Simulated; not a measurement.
# Tl3AsS3, a composed functional: a self-consistent calculation at fixed positions

Program: an electronic-structure code (development build), plane waves with its own PAW datasets. The cell is strained, with displaced atoms. It was generated, and needn't be a real material.

## Input

Lengths are in Å, energies in eV and positions fractional. Keys for the starting density, mixing and convergence are left out.

```yaml
crystal:
  lattice:
    - [5.797806, 0.100345, -0.026585]
    - [-1.488921, 5.685228, -0.037106]
    - [-1.645461, -2.218678, 5.198969]
  atoms:
    - { symbol: Tl, position: [0.011756, 0.006971, 0.57581] }
    - { symbol: Tl, position: [0.560038, 0.985594, 0.976055] }
    - { symbol: Tl, position: [0.01792, 0.635506, 0.996038] }
    - { symbol: As, position: [0.447096, 0.461244, 0.449767] }
    - { symbol: S, position: [0.450163, 0.446299, 0.02855] }
    - { symbol: S, position: [0.056166, 0.422075, 0.406604] }
    - { symbol: S, position: [0.454305, 0.12165, 0.439386] }
kpoints:
  mp_grid: { grid: [2, 2, 2], shift: [0, 0, 0] }
magnetization:
  spin_polarized: false
scf:
  occupations: { method: fermi_dirac, width: 0.021 }
hamiltonian:
  pseudopotentials: { kind: paw }
  xc: { exchange: pbe, correlation: pbe, exx: { coeff: 0.319 } }
basis:
  ecutwfc: 420
```

## Result

The hybrid ran on the mesh above. Its free energy and density were then corrected to a 4×4×4 mesh, by adding the change that a PBE run showed between the two meshes.

- Free energy: -41901.9648 eV per cell, -5985.9950 eV per atom (its zero depends on the PAW datasets)
- Valence electrons: 72
- k-points at the start of the run: 8
- Spin: not polarised

Electrons near each atom are the smooth valence density's integral over a sphere (radii in Å: Tl 1.40, As 1.40, S 1.32). The spheres may overlap, only waves up to 11 Å⁻¹ are summed, and the values aren't ionic charges.

| Atom | Electrons |
|---|---|
| Tl 1 | 11.20 |
| Tl 2 | 11.21 |
| Tl 3 | 11.18 |
| As 4 | 14.51 |
| S 5 | 5.28 |
| S 6 | 5.43 |
| S 7 | 5.64 |

Long-wave Fourier components of the smooth valence density, as its integral over the cell times exp(-iG·r), in electrons:

| h k l | d, Å | Re | Im |
|---|---|---|---|
| 0 1 0 | 5.244 | -3.91 | -1.74 |
| 1 0 0 | 5.190 | -5.75 | -6.56 |
| 0 0 1 | 5.174 | -4.48 | -2.53 |
| 0 1 -1 | 4.738 | 5.76 | 3.28 |
| 1 0 -1 | 4.689 | 2.52 | 0.99 |
| 1 -1 0 | 4.590 | 5.53 | -1.95 |
| 1 1 -1 | 3.564 | -22.4 | 3.01 |
| 1 -1 1 | 3.437 | -23.2 | -1.66 |
| 1 -1 -1 | 3.430 | -23.7 | -2.28 |
| 1 1 0 | 3.170 | 1.44 | 15.5 |
| 0 1 1 | 3.118 | 0.32 | 19.0 |
| 1 0 1 | 3.109 | -1.24 | 11.5 |
| 0 2 -1 | 2.834 | -9.79 | -7.05 |
| 0 1 -2 | 2.801 | -6.13 | 9.93 |

This state isn't known to be the ground state.
